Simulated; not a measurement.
# Si4Pr4, LDA: a self-consistent calculation at fixed positions

Program: an electronic-structure code (development build), plane waves with its own PAW datasets. The cell is a known structure type with other elements put in, at an estimated volume. It was generated, and needn't be a real material.

## Input

Lengths are in Å, energies in eV and positions fractional. Keys for the starting density, mixing and convergence are left out.

```yaml
crystal:
  lattice:
    - [7.638565, 0.0, 0.0]
    - [0.0, 4.182416, 0.0]
    - [0.0, 0.0, 5.791294]
  atoms:
    - { symbol: Si, position: [0.04, 0.25, 0.63] }
    - { symbol: Si, position: [0.46, 0.75, 0.13] }
    - { symbol: Si, position: [0.54, 0.25, 0.87] }
    - { symbol: Si, position: [0.96, 0.75, 0.37] }
    - { symbol: Pr, position: [0.178, 0.25, 0.124] }
    - { symbol: Pr, position: [0.322, 0.75, 0.624] }
    - { symbol: Pr, position: [0.678, 0.25, 0.376] }
    - { symbol: Pr, position: [0.822, 0.75, 0.876] }
kpoints:
  mp_grid: { grid: [3, 4, 3], shift: [0.5, 0.0, 0.0] }
magnetization:
  spin_polarized: false
scf:
  occupations: { method: fermi_dirac }
  lower_state_search: "off"
hamiltonian:
  pseudopotentials: { kind: paw }
  xc: lda
basis:
  ecutwfc: 420
```

## Result

- Free energy: -29446.6532 eV per cell, -3680.8317 eV per atom (its zero depends on the PAW datasets)
- Energy extrapolated to zero smearing: -29445.8376 eV per cell
- Valence electrons: 68
- k-points at the start of the run: 12
- Spin: not polarised

Electrons near each atom are the smooth valence density's integral over a sphere (radii in Å: Si 1.40, Pr 1.40). The spheres may overlap, only waves up to 11 Å⁻¹ are summed, and the values aren't ionic charges.

| Atom | Electrons |
|---|---|
| Si 1 | 3.35 |
| Si 2 | 3.35 |
| Si 3 | 3.35 |
| Si 4 | 3.35 |
| Pr 5 | 10.48 |
| Pr 6 | 10.48 |
| Pr 7 | 10.48 |
| Pr 8 | 10.48 |

Long-wave Fourier components of the smooth valence density, as its integral over the cell times exp(-iG·r), in electrons:

| h k l | d, Å | Re | Im |
|---|---|---|---|
| 1 0 1 | 4.615 | 4.59 | 0.00 |
| 1 0 -1 | 4.615 | 4.59 | 0.00 |
| 2 0 0 | 3.819 | -12.1 | 0.00 |
| 0 1 1 | 3.391 | -13.9 | 0.00 |
| 0 1 -1 | 3.391 | 13.9 | 0.00 |
| 2 0 1 | 3.188 | -11.6 | 0.00 |
| 2 0 -1 | 3.188 | 11.6 | 0.00 |
| 1 1 1 | 3.099 | -14.1 | 0.00 |
| 1 1 -1 | 3.099 | -14.1 | 0.00 |
| 1 -1 1 | 3.099 | 14.1 | 0.00 |
| 1 -1 -1 | 3.099 | 14.1 | 0.00 |
| 0 0 2 | 2.896 | -0.27 | 0.00 |
| 2 1 0 | 2.820 | -17.6 | 0.00 |
| 2 -1 0 | 2.820 | 17.6 | 0.00 |

This state isn't known to be the ground state.
